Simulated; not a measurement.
# Au2SrSn2, a composed functional: a self-consistent calculation at fixed positions

Program: an electronic-structure code (development build), plane waves with its own PAW datasets. The cell is a known structure type with other elements put in, then strained and with its atoms displaced. It was generated, and needn't be a real material.

## Input

Lengths are in Å, energies in eV and positions fractional. Keys for the starting density, mixing and convergence are left out.

```yaml
crystal:
  lattice:
    - [0.029843, 4.615683, 0.039512]
    - [4.735449, 0.029843, 0.020088]
    - [2.35934, 2.276921, -5.412361]
  atoms:
    - { symbol: Au, position: [0.775591, 0.258781, 0.474112] }
    - { symbol: Au, position: [0.257816, 0.773081, 0.487938] }
    - { symbol: Sr, position: [0.988168, 0.013991, 0.998642] }
    - { symbol: Sn, position: [0.378476, 0.363034, 0.271664] }
    - { symbol: Sn, position: [0.656056, 0.619559, 0.714544] }
kpoints:
  mp_grid: { grid: [4, 4, 4], shift: [0.5, 0.5, 0.5] }
magnetization:
  spin_polarized: false
scf:
  occupations: { method: gaussian, width: 0.1357 }
  lower_state_search: "off"
hamiltonian:
  pseudopotentials: { kind: paw }
  xc: { exchange: r2scan, correlation: pbe }
basis:
  ecutwfc: 500
```

## Result

- Free energy: -41956.6623 eV per cell, -8391.3325 eV per atom (its zero depends on the PAW datasets)
- Energy extrapolated to zero smearing: -41956.6535 eV per cell
- Valence electrons: 76
- k-points at the start of the run: 32
- Spin: not polarised

Electrons near each atom are the smooth valence density's integral over a sphere (radii in Å: Au 1.40, Sr 1.40, Sn 1.40). The spheres may overlap, only waves up to 11 Å⁻¹ are summed, and the values aren't ionic charges.

| Atom | Electrons |
|---|---|
| Au 1 | 18.10 |
| Au 2 | 18.08 |
| Sr 3 | 8.00 |
| Sn 4 | 12.52 |
| Sn 5 | 12.43 |

Long-wave Fourier components of the smooth valence density, as its integral over the cell times exp(-iG·r), in electrons:

| h k l | d, Å | Re | Im |
|---|---|---|---|
| 0 0 1 | 5.441 | -28.9 | -3.98 |
| 0 1 0 | 4.355 | -6.76 | -1.50 |
| 0 1 1 | 4.329 | -8.44 | -1.78 |
| 1 0 0 | 4.275 | -5.29 | 1.77 |
| 1 0 1 | 4.223 | -7.23 | 1.38 |
| 1 1 1 | 3.326 | -2.67 | 1.99 |
| 1 -1 0 | 3.284 | -2.97 | -1.92 |
| 0 1 -1 | 2.891 | 17.4 | -0.27 |
| 1 0 -1 | 2.876 | 15.6 | -1.26 |
| 0 1 2 | 2.868 | 21.2 | 2.08 |
| 1 1 0 | 2.861 | 24.7 | -4.56 |
| 1 0 2 | 2.829 | 16.9 | 0.00 |
| 1 -1 -1 | 2.820 | 22.3 | -1.29 |
| 1 1 2 | 2.815 | 22.4 | 0.62 |

This state isn't known to be the ground state.
